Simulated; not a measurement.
# Cu2FeSnS4, a composed functional: a self-consistent calculation at fixed positions

Program: an electronic-structure code (development build), plane waves with its own PAW datasets. The cell is strained, with displaced atoms. It was generated, and needn't be a real material.

## Input

Lengths are in Å, energies in eV and positions fractional. Keys for the starting density, mixing and convergence are left out.

```yaml
crystal:
  lattice:
    - [-0.002408, 5.642017, 0.034481]
    - [5.557763, -0.002408, 0.030259]
    - [2.747898, 2.785871, -5.264263]
  atoms:
    - { symbol: Cu, position: [0.772032, 0.265917, 0.52331] }
    - { symbol: Cu, position: [0.248972, 0.747193, 0.485556] }
    - { symbol: Fe, position: [0.994623, 0.98156, 0.006947] }
    - { symbol: Sn, position: [0.488863, 0.457333, 0.00873] }
    - { symbol: S, position: [0.646549, 0.656987, 0.249514] }
    - { symbol: S, position: [0.349984, 0.857238, 0.762831] }
    - { symbol: S, position: [0.086794, 0.092018, 0.281111] }
    - { symbol: S, position: [0.869074, 0.397586, 0.735289] }
kpoints:
  mp_grid: { grid: [2, 2, 2], shift: [0, 0, 0] }
magnetization:
  spin_polarized: false
scf:
  occupations: { method: fermi_dirac }
hamiltonian:
  pseudopotentials: { kind: paw }
  xc: { exchange: pbe, correlation: pbe, exx: { coeff: 0.169 } }
basis:
  ecutwfc: 420
```

## Result

The hybrid ran on the mesh above. Its free energy and density were then corrected to a 4×4×4 mesh, by adding the change that a PBE run showed between the two meshes.

- Free energy: -27365.4508 eV per cell, -3420.6814 eV per atom (its zero depends on the PAW datasets)
- Valence electrons: 92
- k-points at the start of the run: 8
- Spin: not polarised

Electrons near each atom are the smooth valence density's integral over a sphere (radii in Å: Cu 1.40, Fe 1.40, Sn 1.40, S 1.32). The spheres may overlap, only waves up to 11 Å⁻¹ are summed, and the values aren't ionic charges.

| Atom | Electrons |
|---|---|
| Cu 1 | 18.70 |
| Cu 2 | 18.66 |
| Fe 3 | 15.59 |
| Sn 4 | 12.30 |
| S 5 | 5.43 |
| S 6 | 5.37 |
| S 7 | 5.42 |
| S 8 | 5.66 |

Long-wave Fourier components of the smooth valence density, as the integral over the cell of the density times exp(-iG·r), in electrons:

| h k l | d, Å | Re | Im |
|---|---|---|---|
| 0 0 1 | 5.296 | -9.84 | -0.25 |
| 1 0 0 | 5.005 | 6.92 | 0.48 |
| 1 0 1 | 4.954 | -3.14 | -0.52 |
| 0 1 0 | 4.944 | 1.67 | 1.02 |
| 0 1 1 | 4.899 | 9.48 | -2.66 |
| 1 -1 0 | 3.961 | -9.91 | -2.72 |
| 1 1 1 | 3.957 | -8.52 | 9.31 |
| 1 1 0 | 3.196 | 50.0 | -9.74 |
| 1 -1 -1 | 3.173 | 48.3 | 9.91 |
| 1 -1 1 | 3.171 | 49.7 | -16.5 |
| 1 1 2 | 3.145 | 47.5 | 9.25 |
| 1 0 -1 | 3.010 | 3.14 | 0.20 |
| 0 1 -1 | 2.995 | 1.41 | 1.18 |
| 1 0 2 | 2.976 | 12.6 | -1.86 |

This state isn't known to be the ground state. Spin polarisation was switched off, and a magnetic state may lie much lower.
